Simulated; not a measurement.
# MgPbLi2, r2SCAN: a self-consistent calculation at fixed positions

Program: an electronic-structure code (development build), plane waves with its own PAW datasets. The cell is a slab in vacuum. It was generated, and needn't be a real material.

## Input

Lengths are in Å, energies in eV and positions fractional. Keys for the starting density, mixing and convergence are left out.

```yaml
crystal:
  lattice:
    - [6.686964, 0.0, 0.0]
    - [-0.021749, -4.710818, 0.0]
    - [0.0, 0.0, 10.596621]
  atoms:
    - { symbol: Mg, position: [0.237559, 0.216179, 0.112239] }
    - { symbol: Pb, position: [0.744966, 0.235153, 0.112069] }
    - { symbol: Li, position: [0.521231, 0.779616, 0.11524] }
    - { symbol: Li, position: [0.982735, 0.710192, 0.097654] }
kpoints:
  mp_grid: { grid: [3, 4, 1], shift: [0.5, 0.0, 0.0] }
magnetization:
  spin_polarized: false
scf:
  occupations: { method: fermi_dirac }
  lower_state_search: "off"
hamiltonian:
  pseudopotentials: { kind: paw }
  xc: r2scan
basis:
  ecutwfc: 500
```

## Result

- Free energy: -14255.7634 eV per cell, -3563.9409 eV per atom (its zero depends on the PAW datasets)
- Energy extrapolated to zero smearing: -14255.7105 eV per cell
- Valence electrons: 30
- k-points at the start of the run: 7
- Spin: not polarised

Electrons near each atom are the smooth valence density's integral over a sphere (radii in Å: Mg 1.40, Pb 1.40, Li 1.40). The spheres may overlap, only waves up to 11 Å⁻¹ are summed, and the values aren't ionic charges.

| Atom | Electrons |
|---|---|
| Mg 1 | 8.71 |
| Pb 2 | 12.03 |
| Li 3 | 2.58 |
| Li 4 | 2.55 |

Long-wave Fourier components of the smooth valence density, as the integral over the cell of the density times exp(-iG·r), in electrons:

| h k l | d, Å | Re | Im |
|---|---|---|---|
| 0 0 1 | 10.597 | 21.7 | -18.2 |
| 1 0 0 | 6.687 | 0.33 | 3.86 |
| 1 0 1 | 5.655 | 2.61 | 2.62 |
| 1 0 -1 | 5.655 | -1.81 | 2.65 |
| 0 0 2 | 5.298 | 4.29 | -24.2 |
| 0 1 0 | 4.711 | 2.62 | -14.1 |
| 0 1 1 | 4.305 | -7.02 | -12.0 |
| 0 1 -1 | 4.305 | 10.8 | -8.60 |
| 1 0 2 | 4.153 | 2.82 | 0.21 |
| 1 0 -2 | 4.153 | -1.83 | 0.64 |
| 1 -1 0 | 3.860 | -2.05 | -0.47 |
| 1 1 0 | 3.843 | 0.41 | -1.12 |
| 1 -1 1 | 3.627 | -1.52 | 0.65 |
| 1 -1 -1 | 3.627 | -1.21 | -1.61 |

This state isn't known to be the ground state.
